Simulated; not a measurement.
# Eu3Zn9, a composed functional: a self-consistent calculation at fixed positions

Program: an electronic-structure code (development build), plane waves with its own PAW datasets. The cell is a known structure type with other elements put in, at an estimated volume. It was generated, and needn't be a real material.

## Input

Lengths are in Å, energies in eV and positions fractional. Keys for the starting density, mixing and convergence are left out.

```yaml
crystal:
  lattice:
    - [2.78066249, 4.81624788, 0.0]
    - [-2.78066249, 4.81624788, 0.0]
    - [0.0, -3.21082789, 8.88801466]
  atoms:
    - { symbol: Eu, position: [0.143, 0.143, 0.429] }
    - { symbol: Eu, position: [0.857, 0.857, 0.571] }
    - { symbol: Zn, position: [0.583, 0.083, 0.249] }
    - { symbol: Zn, position: [0.583, 0.583, 0.249] }
    - { symbol: Zn, position: [0.083, 0.583, 0.249] }
    - { symbol: Zn, position: [0.417, 0.917, 0.751] }
    - { symbol: Zn, position: [0.917, 0.417, 0.751] }
    - { symbol: Zn, position: [0.417, 0.417, 0.751] }
    - { symbol: Zn, position: [0.333, 0.333, 0.999] }
    - { symbol: Zn, position: [0.667, 0.667, 0.001] }
    - { symbol: Eu, position: [0.0, 0.0, 0.0] }
    - { symbol: Zn, position: [0.5, 0.5, 0.5] }
kpoints:
  mp_grid: { grid: [4, 4, 2], shift: [0.5, 0.5, 0.0] }
magnetization:
  spin_polarized: false
scf:
  occupations: { method: fermi_dirac }
  lower_state_search: "off"
hamiltonian:
  pseudopotentials: { kind: paw }
  xc: { exchange: slater, correlation: none }
basis:
  ecutwfc: 420
```

## Result

- Free energy: -53732.8858 eV per cell, -4477.7405 eV per atom (its zero depends on the PAW datasets)
- Energy extrapolated to zero smearing: -53731.6148 eV per cell
- Valence electrons: 159
- k-points at the start of the run: 12
- Spin: not polarised

Electrons near each atom are the smooth valence density's integral over a sphere (radii in Å: Eu 1.40, Zn 1.40). The spheres may overlap, only waves up to 11 Å⁻¹ are summed, and the values aren't ionic charges.

| Atom | Electrons |
|---|---|
| Eu 1 | 14.76 |
| Eu 2 | 14.76 |
| Zn 3 | 11.25 |
| Zn 4 | 11.25 |
| Zn 5 | 11.25 |
| Zn 6 | 11.25 |
| Zn 7 | 11.25 |
| Zn 8 | 11.25 |
| Zn 9 | 11.24 |
| Zn 10 | 11.24 |
| Eu 11 | 14.65 |
| Zn 12 | 11.30 |

Long-wave Fourier components of the smooth valence density, as its integral over the cell times exp(-iG·r), in electrons:

| h k l | d, Å | Re | Im |
|---|---|---|---|
| 0 0 1 | 8.888 | -0.78 | 0.00 |
| 1 0 0 | 4.740 | -8.90 | 0.00 |
| 0 1 0 | 4.740 | -8.90 | 0.00 |
| 1 1 -1 | 4.740 | -8.87 | 0.00 |
| 1 0 -1 | 4.530 | -3.22 | 0.00 |
| 0 1 -1 | 4.530 | -3.22 | 0.00 |
| 1 1 0 | 4.530 | -3.20 | 0.00 |
| 0 0 2 | 4.444 | -1.68 | 0.00 |
| 1 0 1 | 3.904 | 0.25 | 0.00 |
| 0 1 1 | 3.904 | 0.25 | 0.00 |
| 1 1 -2 | 3.904 | 0.24 | 0.00 |
| 1 0 -2 | 3.574 | 3.44 | 0.00 |
| 0 1 -2 | 3.574 | 3.44 | 0.00 |
| 1 1 1 | 3.574 | 3.44 | 0.00 |

This state isn't known to be the ground state.
